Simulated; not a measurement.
# Cr4S7MgCd2, PBE: a self-consistent calculation at fixed positions

Program: an electronic-structure code (development build), plane waves with its own PAW datasets. The cell is a crystal's, with a point defect. It was generated, and needn't be a real material.

## Input

Lengths are in Å, energies in eV and positions fractional. Keys for the starting density, mixing and convergence are left out.

```yaml
crystal:
  lattice:
    - [0.08588, 5.108322, 5.175627]
    - [5.267504, 0.052983, 5.208524]
    - [5.247519, 5.121235, 0.072967]
  atoms:
    - { symbol: Cr, position: [0.620535, 0.589744, 0.648801] }
    - { symbol: Cr, position: [0.093452, 0.613404, 0.654814] }
    - { symbol: Cr, position: [0.626151, 0.650665, 0.114986] }
    - { symbol: Cr, position: [0.612627, 0.15806, 0.614551] }
    - { symbol: S, position: [0.369759, 0.371138, 0.423598] }
    - { symbol: S, position: [0.469801, 0.851069, 0.805007] }
    - { symbol: S, position: [0.418785, 0.35037, 0.833249] }
    - { symbol: S, position: [0.85623, 0.396166, 0.875146] }
    - { symbol: S, position: [0.827451, 0.374057, 0.387494] }
    - { symbol: Mg, position: [0.887728, 0.829166, 0.856364] }
    - { symbol: S, position: [0.42134, 0.824629, 0.409703] }
    - { symbol: S, position: [0.862349, 0.820799, 0.4008] }
    - { symbol: Cd, position: [0.027691, 0.038081, 0.921527] }
    - { symbol: Cd, position: [0.197686, 0.230914, 0.288603] }
kpoints:
  mp_grid: { grid: [3, 3, 3], shift: [0.5, 0.5, 0.0] }
magnetization:
  spin_polarized: false
scf:
  occupations: { method: cold, width: 0.063 }
  lower_state_search: "off"
hamiltonian:
  pseudopotentials: { kind: paw }
  xc: pbe
total_charge: -2
basis:
  ecutwfc: 420
```

## Result

- Free energy: -38237.1634 eV per cell, -2731.2260 eV per atom (its zero depends on the PAW datasets)
- Energy extrapolated to zero smearing: -38237.1604 eV per cell
- Valence electrons: 150
- k-points at the start of the run: 14
- Spin: not polarised

Electrons near each atom are the smooth valence density's integral over a sphere (radii in Å: Cr 1.40, S 1.32, Mg 1.40, Cd 1.40). The spheres may overlap, only waves up to 11 Å⁻¹ are summed, and the values aren't ionic charges.

| Atom | Electrons |
|---|---|
| Cr 1 | 13.85 |
| Cr 2 | 13.42 |
| Cr 3 | 13.33 |
| Cr 4 | 13.89 |
| S 5 | 5.43 |
| S 6 | 5.51 |
| S 7 | 5.58 |
| S 8 | 5.66 |
| S 9 | 5.72 |
| Mg 10 | 9.56 |
| S 11 | 5.48 |
| S 12 | 5.31 |
| Cd 13 | 19.03 |
| Cd 14 | 19.00 |

Long-wave Fourier components of the smooth valence density, as its integral over the cell times exp(-iG·r), in electrons:

| h k l | d, Å | Re | Im |
|---|---|---|---|
| 1 1 1 | 6.030 | -10.3 | 2.77 |
| 0 1 0 | 5.947 | -3.11 | -0.66 |
| 0 0 1 | 5.918 | -6.07 | 19.8 |
| 1 0 0 | 5.899 | 4.96 | 7.21 |
| 0 1 1 | 5.213 | 0.08 | 9.27 |
| 1 1 0 | 5.155 | -4.39 | -10.1 |
| 1 0 1 | 5.088 | 1.12 | 7.61 |
| 1 2 1 | 3.703 | 26.1 | 1.56 |
| 1 1 2 | 3.664 | 24.2 | 4.85 |
| 2 1 1 | 3.635 | 24.7 | -0.61 |
| 1 0 -1 | 3.629 | 31.3 | 0.03 |
| 1 -1 0 | 3.618 | 34.8 | -3.28 |
| 0 1 -1 | 3.607 | 29.3 | 6.17 |
| 1 2 2 | 3.165 | 27.2 | -29.9 |

This state isn't known to be the ground state.
